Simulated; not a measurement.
# W4Al4B4, PBEsol: a self-consistent calculation at fixed positions

Program: an electronic-structure code (development build), plane waves with its own PAW datasets. The cell is strained, with displaced atoms. It was generated, and needn't be a real material.

## Input

Lengths are in Å, energies in eV and positions fractional. Keys for the starting density, mixing and convergence are left out.

```yaml
crystal:
  lattice:
    - [3.177717, 0.042206, -0.059987]
    - [1.497198, -6.885136, 0.120042]
    - [0.116242, 0.133874, -6.122653]
  atoms:
    - { symbol: W, position: [0.90424, 0.180283, 0.372632] }
    - { symbol: W, position: [0.910625, 0.176814, 0.873888] }
    - { symbol: W, position: [0.087289, 0.824904, 0.126264] }
    - { symbol: W, position: [0.088363, 0.821701, 0.625902] }
    - { symbol: Al, position: [0.307412, 0.395358, 0.122792] }
    - { symbol: Al, position: [0.294885, 0.402837, 0.624639] }
    - { symbol: Al, position: [0.713886, 0.599647, 0.373871] }
    - { symbol: Al, position: [0.707676, 0.602505, 0.879381] }
    - { symbol: B, position: [0.472686, 0.069429, 0.127862] }
    - { symbol: B, position: [0.467716, 0.080337, 0.626481] }
    - { symbol: B, position: [0.53223, 0.931853, 0.37571] }
    - { symbol: B, position: [0.533355, 0.925888, 0.87547] }
kpoints:
  mp_grid: { grid: [6, 3, 3], shift: [0.5, 0.5, 0.5] }
magnetization:
  spin_polarized: false
scf:
  occupations: { method: fermi_dirac, width: 0.0385 }
  lower_state_search: "off"
hamiltonian:
  pseudopotentials: { kind: paw }
  xc: pbesol
basis:
  ecutwfc: 420
```

## Result

- Free energy: -43738.5890 eV per cell, -3644.8824 eV per atom (its zero depends on the PAW datasets)
- Energy extrapolated to zero smearing: -43738.5797 eV per cell
- Valence electrons: 80
- k-points at the start of the run: 27
- Spin: not polarised

Electrons near each atom are the smooth valence density's integral over a sphere (radii in Å: W 1.40, Al 1.40, B 1.15). The spheres may overlap, only waves up to 11 Å⁻¹ are summed, and the values aren't ionic charges.

| Atom | Electrons |
|---|---|
| W 1 | 12.94 |
| W 2 | 12.93 |
| W 3 | 12.94 |
| W 4 | 12.89 |
| Al 5 | 2.73 |
| Al 6 | 2.71 |
| Al 7 | 2.69 |
| Al 8 | 2.72 |
| B 9 | 3.47 |
| B 10 | 3.41 |
| B 11 | 3.43 |
| B 12 | 3.43 |

Long-wave Fourier components of the smooth valence density, as its integral over the cell times exp(-iG·r), in electrons:

| h k l | d, Å | Re | Im |
|---|---|---|---|
| 0 1 0 | 6.900 | 23.5 | -0.23 |
| 0 0 1 | 6.115 | 0.10 | -0.13 |
| 0 1 -1 | 4.677 | 0.49 | 0.18 |
| 0 1 1 | 4.482 | 0.14 | -0.03 |
| 0 2 0 | 3.450 | -15.9 | 0.15 |
| 1 0 0 | 3.112 | 19.5 | 0.49 |
| 1 1 0 | 3.077 | 19.5 | 0.41 |
| 0 2 -1 | 3.061 | 0.04 | 0.21 |
| 0 0 2 | 3.058 | -0.54 | 0.00 |
| 0 2 1 | 2.951 | 0.59 | -0.04 |
| 0 1 -2 | 2.841 | -21.9 | 0.27 |
| 1 0 1 | 2.826 | 0.37 | 0.02 |
| 1 1 1 | 2.778 | 0.03 | -0.32 |
| 0 1 2 | 2.752 | 20.5 | 0.04 |

This state isn't known to be the ground state.
